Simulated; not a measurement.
# Ga2N7SrLi2, a composed functional: a self-consistent calculation at fixed positions

Program: an electronic-structure code (development build), plane waves with its own PAW datasets. The cell is a known structure type with other elements put in, at an estimated volume, with no exact symmetry. It was generated, and needn't be a real material.

## Input

Lengths are in Å, energies in eV and positions fractional. Keys for the starting density, mixing and convergence are left out.

```yaml
crystal:
  lattice:
    - [-0.02301535, 4.2128192, 0.09212542]
    - [4.08571456, -0.02301535, 0.00374614]
    - [2.02271935, 1.88265816, -9.6000543]
  atoms:
    - { symbol: Ga, position: [0.385249, 0.38765, 0.232144] }
    - { symbol: Ga, position: [0.618861, 0.61659, 0.766801] }
    - { symbol: "N", position: [0.280491, 0.290433, 0.434905] }
    - { symbol: "N", position: [0.715693, 0.719233, 0.566553] }
    - { symbol: "N", position: [0.612377, 0.093298, 0.797603] }
    - { symbol: "N", position: [0.102082, 0.605299, 0.802603] }
    - { symbol: "N", position: [0.399837, 0.902125, 0.199728] }
    - { symbol: "N", position: [0.895557, 0.386018, 0.204847] }
    - { symbol: Sr, position: [0.003375, 0.995348, 0.002543] }
    - { symbol: "N", position: [0.499023, 0.496786, 0.999762] }
    - { symbol: Li, position: [0.750944, 0.252263, 0.499002] }
    - { symbol: Li, position: [0.236819, 0.743588, 0.501705] }
kpoints:
  mp_grid: { grid: [4, 5, 2], shift: [0.5, 0.5, 0.0] }
magnetization:
  spin_polarized: false
scf:
  occupations: { method: fermi_dirac }
  lower_state_search: "off"
hamiltonian:
  pseudopotentials: { kind: paw }
  xc:
    exchange: { pbe: { weight: 1.0, kappa: 1.27, mu: 0.2273 } }
    correlation: pbesol
basis:
  ecutwfc: 420
```

## Result

- Free energy: -14260.6143 eV per cell, -1188.3845 eV per atom (its zero depends on the PAW datasets)
- Energy extrapolated to zero smearing: -14260.3837 eV per cell
- Valence electrons: 77
- k-points at the start of the run: 20
- Spin: not polarised

Electrons near each atom are the smooth valence density's integral over a sphere (radii in Å: Ga 1.40, N 1.02, Sr 1.40, Li 1.40). The spheres may overlap, only waves up to 11 Å⁻¹ are summed, and the values aren't ionic charges.

| Atom | Electrons |
|---|---|
| Ga 1 | 12.53 |
| Ga 2 | 12.55 |
| N 3 | 4.53 |
| N 4 | 4.54 |
| N 5 | 4.48 |
| N 6 | 4.45 |
| N 7 | 4.48 |
| N 8 | 4.46 |
| Sr 9 | 8.04 |
| N 10 | 4.41 |
| Li 11 | 2.94 |
| Li 12 | 2.94 |

Long-wave Fourier components of the smooth valence density, as its integral over the cell times exp(-iG·r), in electrons:

| h k l | d, Å | Re | Im |
|---|---|---|---|
| 0 0 1 | 9.641 | 7.94 | -0.12 |
| 0 0 2 | 4.821 | -13.5 | -0.22 |
| 1 0 0 | 4.151 | -14.5 | 0.32 |
| 1 0 1 | 4.076 | -15.1 | -0.04 |
| 0 1 0 | 3.999 | -14.7 | 0.29 |
| 0 1 1 | 3.995 | -14.7 | 0.31 |
| 1 0 -1 | 3.595 | 17.6 | -0.38 |
| 1 0 2 | 3.453 | 17.2 | -0.33 |
| 0 1 -1 | 3.451 | 17.9 | 0.01 |
| 0 1 2 | 3.445 | 16.6 | -0.46 |
| 0 0 3 | 3.214 | -14.8 | 0.03 |
| 1 -1 0 | 2.948 | 15.5 | 0.41 |
| 1 1 1 | 2.916 | 15.4 | -0.66 |
| 1 0 -2 | 2.908 | 11.3 | -1.08 |

This state isn't known to be the ground state.
